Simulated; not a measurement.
# F6CdPtB2Os3Lu, r2SCAN: a self-consistent calculation at fixed positions

Program: an electronic-structure code (development build), plane waves with its own PAW datasets. The cell is a stack of two films. It was generated, and needn't be a real material.

## Input

Lengths are in Å, energies in eV and positions fractional. Keys for the starting density, mixing and convergence are left out.

```yaml
crystal:
  lattice:
    - [5.424724, -0.047957, 0.0531]
    - [-2.483739, 4.662515, -0.100149]
    - [0.076782, -0.132248, 8.141001]
  atoms:
    - { symbol: F, position: [0.073236, 0.458726, 0.188667] }
    - { symbol: F, position: [0.147239, 0.011839, 0.372167] }
    - { symbol: F, position: [0.998406, 0.98082, 0.042802] }
    - { symbol: F, position: [0.471504, 0.04384, 0.112051] }
    - { symbol: F, position: [0.620699, 0.09269, 0.496843] }
    - { symbol: F, position: [0.522372, 0.514516, 0.307488] }
    - { symbol: Cd, position: [0.860677, 0.544534, 0.446281] }
    - { symbol: Pt, position: [0.244181, 0.273008, 0.163316] }
    - { symbol: B, position: [0.469599, 0.954626, 0.656761] }
    - { symbol: B, position: [0.778029, 0.628347, 0.644111] }
    - { symbol: Os, position: [0.62597, 0.258775, 0.829993] }
    - { symbol: Os, position: [0.639967, 0.766638, 0.84051] }
    - { symbol: Os, position: [0.113822, 0.762595, 0.825465] }
    - { symbol: Lu, position: [0.155729, 0.276817, 0.660706] }
kpoints:
  mp_grid: { grid: [4, 4, 3], shift: [0.5, 0.0, 0.5] }
magnetization:
  spin_polarized: false
scf:
  occupations: { method: fermi_dirac, width: 0.0117 }
  lower_state_search: "off"
hamiltonian:
  pseudopotentials: { kind: paw }
  xc: r2scan
basis:
  ecutwfc: 500
```

## Result

- Free energy: -74900.6158 eV per cell, -5350.0440 eV per atom (its zero depends on the PAW datasets)
- Energy extrapolated to zero smearing: -74900.6124 eV per cell
- Valence electrons: 159
- k-points at the start of the run: 24
- Spin: not polarised

Electrons near each atom are the smooth valence density's integral over a sphere (radii in Å: F 0.96, Cd 1.40, Pt 1.40, B 1.15, Os 1.40, Lu 1.40). The spheres may overlap, only waves up to 11 Å⁻¹ are summed, and the values aren't ionic charges.

| Atom | Electrons |
|---|---|
| F 1 | 7.01 |
| F 2 | 6.71 |
| F 3 | 6.90 |
| F 4 | 6.67 |
| F 5 | 6.79 |
| F 6 | 6.85 |
| Cd 7 | 19.16 |
| Pt 8 | 18.57 |
| B 9 | 3.42 |
| B 10 | 3.63 |
| Os 11 | 15.07 |
| Os 12 | 15.04 |
| Os 13 | 14.97 |
| Lu 14 | 22.78 |

Long-wave Fourier components of the smooth valence density, as its integral over the cell times exp(-iG·r), in electrons:

| h k l | d, Å | Re | Im |
|---|---|---|---|
| 0 0 1 | 8.137 | -2.50 | 18.2 |
| 1 0 0 | 4.765 | 12.3 | -10.4 |
| 0 1 0 | 4.639 | -7.75 | -21.2 |
| 1 -1 0 | 4.598 | 14.5 | -13.5 |
| 1 0 1 | 4.115 | -19.6 | -9.15 |
| 1 0 -1 | 4.109 | -2.47 | -7.57 |
| 0 1 -1 | 4.087 | 23.3 | -0.30 |
| 0 0 2 | 4.068 | -19.0 | 2.93 |
| 1 -1 1 | 4.062 | -2.23 | -0.17 |
| 0 1 1 | 3.975 | 9.64 | 12.6 |
| 1 -1 -1 | 3.947 | 9.78 | 11.6 |
| 0 1 -2 | 3.109 | 44.7 | 13.9 |
| 1 -1 2 | 3.099 | 15.9 | -28.4 |
| 1 0 2 | 3.096 | -28.9 | 12.0 |

This state isn't known to be the ground state.
